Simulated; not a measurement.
# N2Cu2, PBE: a self-consistent calculation at fixed positions

Program: an electronic-structure code (development build), plane waves with its own PAW datasets. The cell is a known structure type with other elements put in, at an estimated volume. It was generated, and needn't be a real material.

## Input

Lengths are in Å, energies in eV and positions fractional. Keys for the starting density, mixing and convergence are left out.

```yaml
crystal:
  lattice:
    - [1.42098872, 2.46122338, 0.0]
    - [-1.42098872, 2.46122338, 0.0]
    - [0.0, 0.0, 4.56448227]
  atoms:
    - { symbol: "N", position: [0.3333, 0.3334, 0.25] }
    - { symbol: "N", position: [0.6666, 0.6667, 0.75] }
    - { symbol: Cu, position: [0.0, 0.0, 0.0], spin: 1, spin_axis: [1.0, 0.0, 0.0] }
    - { symbol: Cu, position: [0.0, 0.0, 0.5], spin: 1, spin_axis: [1.0, 0.0, 0.0] }
kpoints:
  mp_grid: { grid: [7, 7, 4], shift: [0.0, 0.0, 0.0] }
magnetization:
  noncollinear: true
  spin_orbit: false
  spin_spiral: { q: [0.5, 0.0, 0.0] }
scf:
  occupations: { method: fermi_dirac, width: 0.0133 }
hamiltonian:
  pseudopotentials: { kind: paw }
  xc: pbe
basis:
  ecutwfc: 420
```

## Result

- Free energy: -14013.5680 eV per cell, -3503.3920 eV per atom (its zero depends on the PAW datasets)
- Energy extrapolated to zero smearing: -14013.5676 eV per cell
- Valence electrons: 48
- k-points at the start of the run: 75
- Spin: spinor wavefunctions, with every site's spin moment under 0.01 μB

Electrons near each atom are the smooth valence density's integral over a sphere (radii in Å: N 1.02, Cu 1.40). The spheres may overlap, only waves up to 11 Å⁻¹ are summed, and the values aren't ionic charges.

| Atom | Electrons |
|---|---|
| N 1 | 4.90 |
| N 2 | 4.90 |
| Cu 3 | 19.84 |
| Cu 4 | 19.84 |

Long-wave Fourier components of the smooth valence density, as its integral over the cell times exp(-iG·r), in electrons:

| h k l | d, Å | Re | Im |
|---|---|---|---|
| 0 1 0 | 2.461 | 23.4 | 0.00 |
| 1 0 0 | 2.461 | 23.4 | 0.00 |
| 1 1 0 | 2.461 | 23.4 | 0.00 |
| 0 0 2 | 2.282 | 19.9 | 0.00 |
| 0 1 1 | 2.166 | -4.04 | 0.00 |
| 0 1 -1 | 2.166 | 4.04 | 0.00 |
| 1 0 1 | 2.166 | -4.04 | 0.00 |
| 1 0 -1 | 2.166 | 4.04 | 0.00 |
| 1 1 1 | 2.166 | 4.05 | 0.00 |
| 1 1 -1 | 2.166 | -4.05 | 0.00 |
| 0 1 2 | 1.673 | 20.7 | 0.00 |
| 0 1 -2 | 1.673 | 20.7 | 0.00 |
| 1 0 2 | 1.673 | 20.7 | 0.00 |
| 1 0 -2 | 1.673 | 20.7 | 0.00 |

This state isn't known to be the ground state.
